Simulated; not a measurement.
# Pb4Te4Ta6, a composed functional: a self-consistent calculation at fixed positions

Program: an electronic-structure code (development build), plane waves with its own PAW datasets. The cell is a slab in vacuum. It was generated, and needn't be a real material.

## Input

Lengths are in Å, energies in eV and positions fractional. Keys for the starting density, mixing and convergence are left out.

```yaml
crystal:
  lattice:
    - [10.52518, 0.0, 0.0]
    - [-3.419218, -8.075542, 0.0]
    - [0.0, 0.0, 20.35543208]
  atoms:
    - { symbol: Pb, position: [0.898088, 0.519055, 0.55125989] }
    - { symbol: Pb, position: [0.305287, 0.134361, 0.41757895] }
    - { symbol: Pb, position: [0.881267, 0.988902, 0.53128334] }
    - { symbol: Pb, position: [0.294251, 0.685079, 0.43060996] }
    - { symbol: Te, position: [0.234382, 0.361333, 0.56064685] }
    - { symbol: Te, position: [0.534841, 0.548533, 0.48209907] }
    - { symbol: Te, position: [0.652813, 0.148884, 0.50208078] }
    - { symbol: Te, position: [0.962945, 0.330086, 0.42212146] }
    - { symbol: Ta, position: [0.800805, 0.717773, 0.44728353] }
    - { symbol: Ta, position: [0.391703, 0.973312, 0.53714807] }
    - { symbol: Ta, position: [0.104227, 0.847465, 0.49978185] }
    - { symbol: Ta, position: [0.608724, 0.833974, 0.48621929] }
    - { symbol: Ta, position: [0.688402, 0.661625, 0.58242105] }
    - { symbol: Ta, position: [0.185666, 0.619196, 0.5717665] }
kpoints:
  mp_grid: { grid: [2, 3, 1], shift: [0.5, 0.0, 0.0] }
magnetization:
  spin_polarized: false
scf:
  occupations: { method: fermi_dirac }
  lower_state_search: "off"
hamiltonian:
  pseudopotentials: { kind: paw }
  xc: { exchange: { b88: 0.46, pbe: 0.54 }, correlation: pbesol }
efield:
  axis: 3
  dipole_correction: true
  amplitude: -0.108
basis:
  ecutwfc: 420
```

## Result

- Free energy: -135531.3467 eV per cell, -9680.8105 eV per atom (its zero depends on the PAW datasets)
- Energy extrapolated to zero smearing: -135531.0670 eV per cell
- Valence electrons: 198
- k-points at the start of the run: 3
- Spin: not polarised

Electrons near each atom are the smooth valence density's integral over a sphere (radii in Å: Pb 1.40, Te 1.40, Ta 1.40). The spheres may overlap, only waves up to 11 Å⁻¹ are summed, and the values aren't ionic charges.

| Atom | Electrons |
|---|---|
| Pb 1 | 12.10 |
| Pb 2 | 11.91 |
| Pb 3 | 12.16 |
| Pb 4 | 11.99 |
| Te 5 | 14.17 |
| Te 6 | 14.58 |
| Te 7 | 14.24 |
| Te 8 | 13.93 |
| Ta 9 | 11.15 |
| Ta 10 | 10.98 |
| Ta 11 | 10.99 |
| Ta 12 | 11.58 |
| Ta 13 | 11.15 |
| Ta 14 | 11.09 |

Long-wave Fourier components of the smooth valence density, as its integral over the cell times exp(-iG·r), in electrons:

| h k l | d, Å | Re | Im |
|---|---|---|---|
| 0 0 1 | 20.355 | -184 | 0.90 |
| 0 0 2 | 10.178 | 145 | -2.38 |
| 1 0 0 | 9.692 | -0.20 | 0.03 |
| 1 0 1 | 8.751 | -0.97 | -0.86 |
| 1 0 -1 | 8.751 | 4.13 | -3.42 |
| 0 1 0 | 8.075 | -11.3 | 23.6 |
| 1 -1 0 | 7.902 | -0.83 | 10.5 |
| 0 1 1 | 7.506 | 2.64 | -28.5 |
| 0 1 -1 | 7.506 | 14.2 | -17.2 |
| 1 -1 1 | 7.366 | 0.52 | -7.41 |
| 1 -1 -1 | 7.366 | 0.89 | -11.7 |
| 1 0 2 | 7.019 | -1.93 | 4.60 |
| 1 0 -2 | 7.019 | -8.64 | 10.7 |
| 0 0 3 | 6.785 | -94.8 | 4.68 |

This state isn't known to be the ground state.
